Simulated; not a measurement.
# TlCs2Cl6, PBE with spin-orbit coupling: a self-consistent calculation at fixed positions

Program: an electronic-structure code (development build), plane waves with its own PAW datasets. The cell is a known structure type with other elements put in, at an estimated volume. It was generated, and needn't be a real material.

## Input

Lengths are in Å, energies in eV and positions fractional. Keys for the starting density, mixing and convergence are left out.

```yaml
crystal:
  lattice:
    - [0.0, 5.257493, 5.257493]
    - [5.257493, 0.0, 5.257493]
    - [5.257493, 5.257493, 0.0]
  atoms:
    - { symbol: Tl, position: [0.0, 0.0, 0.0] }
    - { symbol: Cs, position: [0.25, 0.25, 0.25] }
    - { symbol: Cs, position: [0.75, 0.75, 0.75] }
    - { symbol: Cl, position: [0.76, 0.24, 0.24] }
    - { symbol: Cl, position: [0.24, 0.76, 0.24] }
    - { symbol: Cl, position: [0.24, 0.76, 0.76] }
    - { symbol: Cl, position: [0.76, 0.24, 0.76] }
    - { symbol: Cl, position: [0.24, 0.24, 0.76] }
    - { symbol: Cl, position: [0.76, 0.76, 0.24] }
kpoints:
  mp_grid: { grid: [3, 3, 3], shift: [0.0, 0.0, 0.0] }
magnetization:
  noncollinear: true
  spin_orbit: true
scf:
  occupations: { method: fermi_dirac, width: 0.0232 }
hamiltonian:
  pseudopotentials: { kind: paw_fr }
  xc: pbe
basis:
  ecutwfc: 420
```

## Result

- Free energy: -29317.3088 eV per cell, -3257.4788 eV per atom (its zero depends on the PAW datasets)
- Energy extrapolated to zero smearing: -29317.2907 eV per cell
- Valence electrons: 73
- k-points at the start of the run: 4
- Spin: spinor wavefunctions, with every site's spin moment under 0.01 μB

Electrons near each atom are the smooth valence density's integral over a sphere (radii in Å: Tl 1.40, Cs 1.40, Cl 1.28). The spheres may overlap, only waves up to 11 Å⁻¹ are summed, and the values aren't ionic charges.

| Atom | Electrons |
|---|---|
| Tl 1 | 11.32 |
| Cs 2 | 6.68 |
| Cs 3 | 6.68 |
| Cl 4 | 6.15 |
| Cl 5 | 6.15 |
| Cl 6 | 6.15 |
| Cl 7 | 6.15 |
| Cl 8 | 6.15 |
| Cl 9 | 6.15 |

Long-wave Fourier components of the smooth valence density, as its integral over the cell times exp(-iG·r), in electrons:

| h k l | d, Å | Re | Im |
|---|---|---|---|
| 0 0 1 | 6.071 | 13.0 | 0.00 |
| 0 1 0 | 6.071 | 13.0 | 0.00 |
| 1 0 0 | 6.071 | 13.0 | 0.00 |
| 1 1 1 | 6.071 | 13.0 | 0.00 |
| 0 1 1 | 5.258 | 9.45 | 0.00 |
| 1 0 1 | 5.258 | 9.45 | 0.00 |
| 1 1 0 | 5.258 | 9.45 | 0.00 |
| 1 2 1 | 3.718 | 7.87 | 0.00 |
| 2 1 1 | 3.718 | 7.87 | 0.00 |
| 0 1 -1 | 3.718 | 7.87 | 0.00 |
| 1 0 -1 | 3.718 | 7.87 | 0.00 |
| 1 1 2 | 3.718 | 7.87 | 0.00 |
| 1 -1 0 | 3.718 | 7.87 | 0.00 |
| 0 1 2 | 3.170 | 6.73 | 0.00 |

A later search on this cell and these settings reached a state 3.0 meV per atom lower, so the state above isn't the ground state.
